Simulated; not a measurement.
# Ca2Mo2O8, a composed functional +U: a self-consistent calculation at fixed positions

Program: an electronic-structure code (development build), plane waves with its own PAW datasets. The cell is strained, with displaced atoms. It was generated, and needn't be a real material.

## Input

Lengths are in Å, energies in eV and positions fractional. Keys for the starting density, mixing and convergence are left out.

```yaml
crystal:
  lattice:
    - [-2.64503189, 5.54358822, 2.70074292]
    - [2.54255335, -5.51991253, 2.63647897]
    - [2.62109833, 5.50872354, -2.65122827]
  atoms:
    - { symbol: Ca, position: [0.6096095, 0.24792179, 0.85573848] }
    - { symbol: Ca, position: [0.38794957, 0.74662697, 0.1208234] }
    - { symbol: Mo, position: [0.13880908, 0.27592636, 0.40666298] }
    - { symbol: Mo, position: [0.88094322, 0.75428782, 0.61570297] }
    - { symbol: O, position: [0.18844345, 0.11028952, 0.86025776] }
    - { symbol: O, position: [0.77024204, 0.37968184, 0.5504394] }
    - { symbol: O, position: [0.80622152, 0.86395898, 0.13674937] }
    - { symbol: O, position: [0.23022103, 0.64669206, 0.4726883] }
    - { symbol: O, position: [0.05621673, 0.34174817, 0.72538057] }
    - { symbol: O, position: [0.38741215, 0.15983608, 0.20197748] }
    - { symbol: O, position: [0.97088362, 0.69493555, 0.29192856] }
    - { symbol: O, position: [0.59825134, 0.8142954, 0.78950376] }
kpoints:
  mp_grid: { grid: [4, 5, 4], shift: [0.5, 0.5, 0.5] }
magnetization:
  spin_polarized: false
scf:
  occupations: { method: gaussian, width: 0.0144 }
  lower_state_search: "off"
hamiltonian:
  pseudopotentials: { kind: paw }
  xc: { exchange: r2scan, correlation: pbesol }
  hubbard:
    projectors: all-electron-ortho-atomic
    sites: [{ species: Mo, l: d, u_eff: 2.26 }]
basis:
  ecutwfc: 500
```

## Result

- Free energy: -18164.2489 eV per cell, -1513.6874 eV per atom (its zero depends on the PAW datasets)
- Energy extrapolated to zero smearing: -18164.2489 eV per cell
- Valence electrons: 96
- k-points at the start of the run: 40
- Spin: not polarised

Electrons near each atom are the smooth valence density's integral over a sphere (radii in Å: Ca 1.40, Mo 1.40, O 0.95). The spheres may overlap, only waves up to 11 Å⁻¹ are summed, and the values aren't ionic charges.

| Atom | Electrons |
|---|---|
| Ca 1 | 8.49 |
| Ca 2 | 8.51 |
| Mo 3 | 13.53 |
| Mo 4 | 13.89 |
| O 5 | 5.86 |
| O 6 | 5.82 |
| O 7 | 5.74 |
| O 8 | 5.80 |
| O 9 | 5.81 |
| O 10 | 5.68 |
| O 11 | 5.75 |
| O 12 | 5.71 |

Eigenvalues of the Hubbard occupation matrices (for one spin):

- Mo 3 4d: 0.37 0.38 0.39 0.40 0.40
- Mo 4 4d: 0.37 0.38 0.39 0.40 0.40

Long-wave Fourier components of the smooth valence density, as its integral over the cell times exp(-iG·r), in electrons:

| h k l | d, Å | Re | Im |
|---|---|---|---|
| 1 -1 1 | 5.526 | 0.45 | 0.09 |
| 1 0 0 | 4.823 | 9.96 | -2.15 |
| 0 1 -1 | 4.789 | 9.20 | 1.33 |
| 1 -1 0 | 4.685 | 5.15 | -0.97 |
| 0 0 1 | 4.670 | -8.93 | 2.84 |
| 1 0 -1 | 3.752 | -6.88 | 0.32 |
| 0 1 0 | 3.670 | -0.50 | 2.23 |
| 2 -1 0 | 3.118 | 24.3 | -0.21 |
| 0 1 -2 | 3.091 | -28.3 | 0.16 |
| 1 0 1 | 3.062 | -27.6 | 0.93 |
| 1 -2 1 | 3.053 | 28.0 | 0.87 |
| 2 -1 1 | 3.044 | -6.16 | 2.49 |
| 1 -2 2 | 3.019 | -7.80 | 2.32 |
| 2 -2 1 | 3.005 | 4.11 | -1.81 |

This state isn't known to be the ground state.
